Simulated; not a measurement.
# Ce4N2Cl6, LDA: a self-consistent calculation at fixed positions

Program: an electronic-structure code (development build), plane waves with its own PAW datasets. The cell is a slab in vacuum. It was generated, and needn't be a real material.

## Input

Lengths are in Å, energies in eV and positions fractional. Keys for the starting density, mixing and convergence are left out.

```yaml
crystal:
  lattice:
    - [8.195523, 0.0, 0.0]
    - [-2.355184, 5.717873, 0.0]
    - [0.0, 0.0, 15.72163]
  atoms:
    - { symbol: Ce, position: [0.769053, 0.930703, 0.387564] }
    - { symbol: Ce, position: [0.740522, 0.900795, 0.056923] }
    - { symbol: Ce, position: [0.034251, 0.518574, 0.131859] }
    - { symbol: Ce, position: [0.473769, 0.277118, 0.303642] }
    - { symbol: "N", position: [0.956344, 0.217139, 0.014204] }
    - { symbol: "N", position: [0.963717, 0.739182, 0.030455] }
    - { symbol: Cl, position: [0.750808, 0.165428, 0.225247] }
    - { symbol: Cl, position: [0.783337, 0.700268, 0.227151] }
    - { symbol: Cl, position: [0.589041, 0.292242, 0.004707] }
    - { symbol: Cl, position: [0.386495, 0.692266, 0.025278] }
    - { symbol: Cl, position: [0.318039, 0.687946, 0.263043] }
    - { symbol: Cl, position: [0.217731, 0.144738, 0.172888] }
kpoints:
  mp_grid: { grid: [3, 3, 1], shift: [0.5, 0.0, 0.0] }
magnetization:
  spin_polarized: false
scf:
  occupations: { method: fermi_dirac }
  lower_state_search: "off"
hamiltonian:
  pseudopotentials: { kind: paw }
  xc: lda
basis:
  ecutwfc: 420
```

## Result

- Free energy: -32608.8569 eV per cell, -2717.4047 eV per atom (its zero depends on the PAW datasets)
- Energy extrapolated to zero smearing: -32608.2648 eV per cell
- Valence electrons: 100
- k-points at the start of the run: 5
- Spin: not polarised

Electrons near each atom are the smooth valence density's integral over a sphere (radii in Å: Ce 1.40, N 1.02, Cl 1.28). The spheres may overlap, only waves up to 11 Å⁻¹ are summed, and the values aren't ionic charges.

| Atom | Electrons |
|---|---|
| Ce 1 | 9.25 |
| Ce 2 | 9.35 |
| Ce 3 | 9.24 |
| Ce 4 | 9.21 |
| N 5 | 4.46 |
| N 6 | 4.43 |
| Cl 7 | 6.23 |
| Cl 8 | 6.20 |
| Cl 9 | 6.03 |
| Cl 10 | 6.14 |
| Cl 11 | 6.13 |
| Cl 12 | 6.12 |

Long-wave Fourier components of the smooth valence density, as its integral over the cell times exp(-iG·r), in electrons:

| h k l | d, Å | Re | Im |
|---|---|---|---|
| 0 0 1 | 15.722 | 34.5 | -59.6 |
| 0 0 2 | 7.861 | 0.11 | -13.2 |
| 1 0 0 | 7.578 | -0.43 | 17.9 |
| 1 0 1 | 6.826 | 15.7 | 3.14 |
| 1 0 -1 | 6.826 | 0.90 | 0.52 |
| 1 -1 0 | 5.733 | 1.21 | 8.85 |
| 0 1 0 | 5.718 | 4.13 | 2.31 |
| 1 0 2 | 5.456 | 0.86 | -6.55 |
| 1 0 -2 | 5.456 | 10.3 | 22.7 |
| 1 -1 1 | 5.386 | -3.60 | 1.47 |
| 1 -1 -1 | 5.386 | -8.68 | 4.14 |
| 0 1 1 | 5.373 | -5.28 | 0.84 |
| 0 1 -1 | 5.373 | -5.26 | 3.96 |
| 0 0 3 | 5.240 | 18.8 | -5.65 |

This state isn't known to be the ground state.
